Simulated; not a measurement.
# BaHBGa, PBE: a self-consistent calculation at fixed positions

Program: an electronic-structure code (development build), plane waves with its own PAW datasets. The cell is a known structure type with other elements put in, then strained and with its atoms displaced. It was generated, and needn't be a real material.

## Input

Lengths are in Å, energies in eV and positions fractional. Keys for the starting density, mixing and convergence are left out.

```yaml
crystal:
  lattice:
    - [4.075527, 0.023423, -0.017566]
    - [-2.017479, 3.662099, -0.002153]
    - [-0.021523, -0.015473, 4.93627]
  atoms:
    - { symbol: Ba, position: [0.004754, 0.003428, 0.996847] }
    - { symbol: H, position: [0.666703, 0.32834, 0.871578] }
    - { symbol: B, position: [0.333068, 0.671597, 0.448995] }
    - { symbol: Ga, position: [0.679779, 0.342145, 0.543435] }
kpoints:
  mp_grid: { grid: [5, 5, 4], shift: [0.0, 0.0, 0.5] }
magnetization:
  spin_polarized: false
scf:
  occupations: { method: fermi_dirac }
  lower_state_search: "off"
hamiltonian:
  pseudopotentials: { kind: paw }
  xc: pbe
basis:
  ecutwfc: 420
```

## Result

- Free energy: -9903.6609 eV per cell, -2475.9152 eV per atom (its zero depends on the PAW datasets)
- Energy extrapolated to zero smearing: -9903.5957 eV per cell
- Valence electrons: 27
- k-points at the start of the run: 50
- Spin: not polarised

Electrons near each atom are the smooth valence density's integral over a sphere (radii in Å: Ba 1.40, H 0.66, B 1.15, Ga 1.40). The spheres may overlap, only waves up to 11 Å⁻¹ are summed, and the values aren't ionic charges.

| Atom | Electrons |
|---|---|
| Ba 1 | 7.43 |
| H 2 | 0.72 |
| B 3 | 2.31 |
| Ga 4 | 12.14 |

Long-wave Fourier components of the smooth valence density, as its integral over the cell times exp(-iG·r), in electrons:

| h k l | d, Å | Re | Im |
|---|---|---|---|
| 0 0 1 | 4.936 | -5.91 | 3.01 |
| 0 1 0 | 3.674 | -2.01 | -7.60 |
| 1 0 0 | 3.581 | -0.96 | 8.00 |
| 1 -1 0 | 3.547 | -2.01 | -7.65 |
| 0 1 -1 | 2.956 | 5.53 | 6.96 |
| 0 1 1 | 2.938 | 11.2 | 4.33 |
| 1 0 -1 | 2.913 | 10.2 | -5.38 |
| 1 -1 -1 | 2.887 | 5.17 | 7.09 |
| 1 0 1 | 2.884 | 4.18 | -7.38 |
| 1 -1 1 | 2.874 | 10.8 | 4.58 |
| 0 0 2 | 2.468 | 9.68 | -2.90 |
| 1 1 0 | 2.110 | 9.32 | -1.04 |
| 1 -2 0 | 2.089 | 9.28 | 0.21 |
| 0 1 -2 | 2.054 | 0.53 | -6.46 |

This state isn't known to be the ground state.
